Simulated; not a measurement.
# O8Cr2Te2F, PBE: a self-consistent calculation at fixed positions

Program: an electronic-structure code (development build), plane waves with its own PAW datasets. The cell is a crystal's, with a point defect. It was generated, and needn't be a real material.

## Input

Lengths are in Å, energies in eV and positions fractional. Keys for the starting density, mixing and convergence are left out.

```yaml
crystal:
  lattice:
    - [5.421623, 3.202125, -0.013325]
    - [5.448572, -3.246345, -0.03938]
    - [0.212221, -0.021838, -5.259212]
  atoms:
    - { symbol: O, position: [0.127873, 0.116868, 0.232785] }
    - { symbol: O, position: [0.870985, 0.877812, 0.789042] }
    - { symbol: Cr, position: [0.248203, 0.260885, 0.476191] }
    - { symbol: Cr, position: [0.75427, 0.74446, 0.506464] }
    - { symbol: O, position: [0.379098, 0.927564, 0.70478] }
    - { symbol: O, position: [0.078695, 0.614392, 0.29294] }
    - { symbol: O, position: [0.611828, 0.087866, 0.294333] }
    - { symbol: O, position: [0.904888, 0.387218, 0.689121] }
    - { symbol: O, position: [0.402147, 0.417887, 0.758339] }
    - { symbol: O, position: [0.59489, 0.600895, 0.240358] }
    - { symbol: Te, position: [0.776519, 0.222898, 0.002158] }
    - { symbol: Te, position: [0.222469, 0.778912, 0.987474] }
    - { symbol: F, position: [0.397482, 0.141411, 0.958945] }
kpoints:
  mp_grid: { grid: [3, 3, 4], shift: [0.0, 0.5, 0.5] }
magnetization:
  spin_polarized: false
scf:
  occupations: { method: fermi_dirac, width: 0.0234 }
  lower_state_search: "off"
hamiltonian:
  pseudopotentials: { kind: paw }
  xc: pbe
basis:
  ecutwfc: 420
```

## Result

- Free energy: -26046.2125 eV per cell, -2003.5548 eV per atom (its zero depends on the PAW datasets)
- Energy extrapolated to zero smearing: -26046.1955 eV per cell
- Valence electrons: 115
- k-points at the start of the run: 18
- Spin: not polarised

Electrons near each atom are the smooth valence density's integral over a sphere (radii in Å: O 0.95, Cr 1.40, Te 1.40, F 0.96). The spheres may overlap, only waves up to 11 Å⁻¹ are summed, and the values aren't ionic charges.

| Atom | Electrons |
|---|---|
| O 1 | 5.50 |
| O 2 | 5.52 |
| Cr 3 | 13.02 |
| Cr 4 | 12.97 |
| O 5 | 5.47 |
| O 6 | 5.50 |
| O 7 | 5.49 |
| O 8 | 5.49 |
| O 9 | 5.39 |
| O 10 | 5.40 |
| Te 11 | 13.73 |
| Te 12 | 13.76 |
| F 13 | 6.55 |

Long-wave Fourier components of the smooth valence density, as its integral over the cell times exp(-iG·r), in electrons:

| h k l | d, Å | Re | Im |
|---|---|---|---|
| 0 1 0 | 5.564 | 7.52 | -4.77 |
| 1 0 0 | 5.525 | -0.55 | -3.64 |
| 1 1 0 | 5.429 | -6.95 | 1.76 |
| 0 0 1 | 5.258 | 4.25 | 0.81 |
| 0 1 1 | 3.880 | 7.94 | -2.68 |
| 1 1 1 | 3.865 | 37.7 | 2.97 |
| 1 0 1 | 3.840 | -1.25 | -4.66 |
| 1 0 -1 | 3.779 | -1.21 | -2.05 |
| 0 1 -1 | 3.765 | 10.8 | -4.64 |
| 1 1 -1 | 3.695 | 39.2 | 1.10 |
| 1 -1 0 | 3.224 | 1.06 | -6.23 |
| 1 2 0 | 3.167 | -3.86 | 4.36 |
| 2 1 0 | 3.146 | 2.47 | 2.10 |
| 0 2 0 | 2.782 | -24.9 | -5.11 |

This state isn't known to be the ground state.
